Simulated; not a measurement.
# Pb4O4H2I2, LDA: a self-consistent calculation at fixed positions

Program: an electronic-structure code (development build), plane waves with its own PAW datasets. The cell is strained, with displaced atoms. It was generated, and needn't be a real material.

## Input

Lengths are in Å, energies in eV and positions fractional. Keys for the starting density, mixing and convergence are left out.

```yaml
crystal:
  lattice:
    - [0.049114, 4.189893, 0.023416]
    - [6.918625, -2.012773, -0.086491]
    - [3.519355, -0.01076, -9.054815]
  atoms:
    - { symbol: Pb, position: [0.671865, 0.30901, 0.45774] }
    - { symbol: Pb, position: [0.350736, 0.707922, 0.529148] }
    - { symbol: Pb, position: [0.673502, 0.333363, 0.85911] }
    - { symbol: Pb, position: [0.320556, 0.674064, 0.150089] }
    - { symbol: O, position: [0.754742, 0.502915, 0.616266] }
    - { symbol: O, position: [0.241673, 0.494995, 0.386824] }
    - { symbol: O, position: [0.718747, 0.472896, 0.180797] }
    - { symbol: O, position: [0.265417, 0.538136, 0.827238] }
    - { symbol: H, position: [0.669388, 0.377105, 0.130255] }
    - { symbol: H, position: [0.305788, 0.639204, 0.877092] }
    - { symbol: I, position: [0.459244, 0.990672, 0.756952] }
    - { symbol: I, position: [0.494736, 0.029613, 0.226021] }
kpoints:
  mp_grid: { grid: [5, 3, 2], shift: [0.0, 0.0, 0.5] }
magnetization:
  spin_polarized: false
scf:
  occupations: { method: fermi_dirac }
  lower_state_search: "off"
hamiltonian:
  pseudopotentials: { kind: paw }
  xc: lda
basis:
  ecutwfc: 420
```

## Result

- Free energy: -63372.3867 eV per cell, -5281.0322 eV per atom (its zero depends on the PAW datasets)
- Energy extrapolated to zero smearing: -63372.3866 eV per cell
- Valence electrons: 116
- k-points at the start of the run: 15
- Spin: not polarised

Electrons near each atom are the smooth valence density's integral over a sphere (radii in Å: Pb 1.40, O 0.95, H 0.66, I 1.40). The spheres may overlap, only waves up to 11 Å⁻¹ are summed, and the values aren't ionic charges.

| Atom | Electrons |
|---|---|
| Pb 1 | 11.95 |
| Pb 2 | 11.91 |
| Pb 3 | 11.98 |
| Pb 4 | 12.03 |
| O 5 | 5.56 |
| O 6 | 5.59 |
| O 7 | 5.79 |
| O 8 | 5.74 |
| H 9 | 1.08 |
| H 10 | 1.00 |
| I 11 | 15.19 |
| I 12 | 15.21 |

Long-wave Fourier components of the smooth valence density, as its integral over the cell times exp(-iG·r), in electrons:

| h k l | d, Å | Re | Im |
|---|---|---|---|
| 0 0 1 | 9.016 | -8.56 | -1.33 |
| 0 1 1 | 6.513 | 10.6 | 0.03 |
| 0 1 0 | 6.443 | -12.8 | -0.87 |
| 0 1 2 | 4.581 | -1.53 | -2.96 |
| 0 0 2 | 4.508 | -17.8 | -0.68 |
| 0 1 -1 | 4.508 | 1.73 | -1.58 |
| 1 0 0 | 4.015 | -44.8 | -3.14 |
| 1 -1 0 | 3.953 | -48.3 | -5.47 |
| 1 0 1 | 3.819 | -2.91 | 0.07 |
| 1 -1 -1 | 3.800 | -3.16 | -1.53 |
| 1 0 -1 | 3.532 | 4.29 | -1.44 |
| 0 2 1 | 3.471 | -3.34 | -0.33 |
| 1 -1 1 | 3.465 | 6.96 | -1.02 |
| 0 2 2 | 3.257 | -49.0 | 2.06 |

This state isn't known to be the ground state.
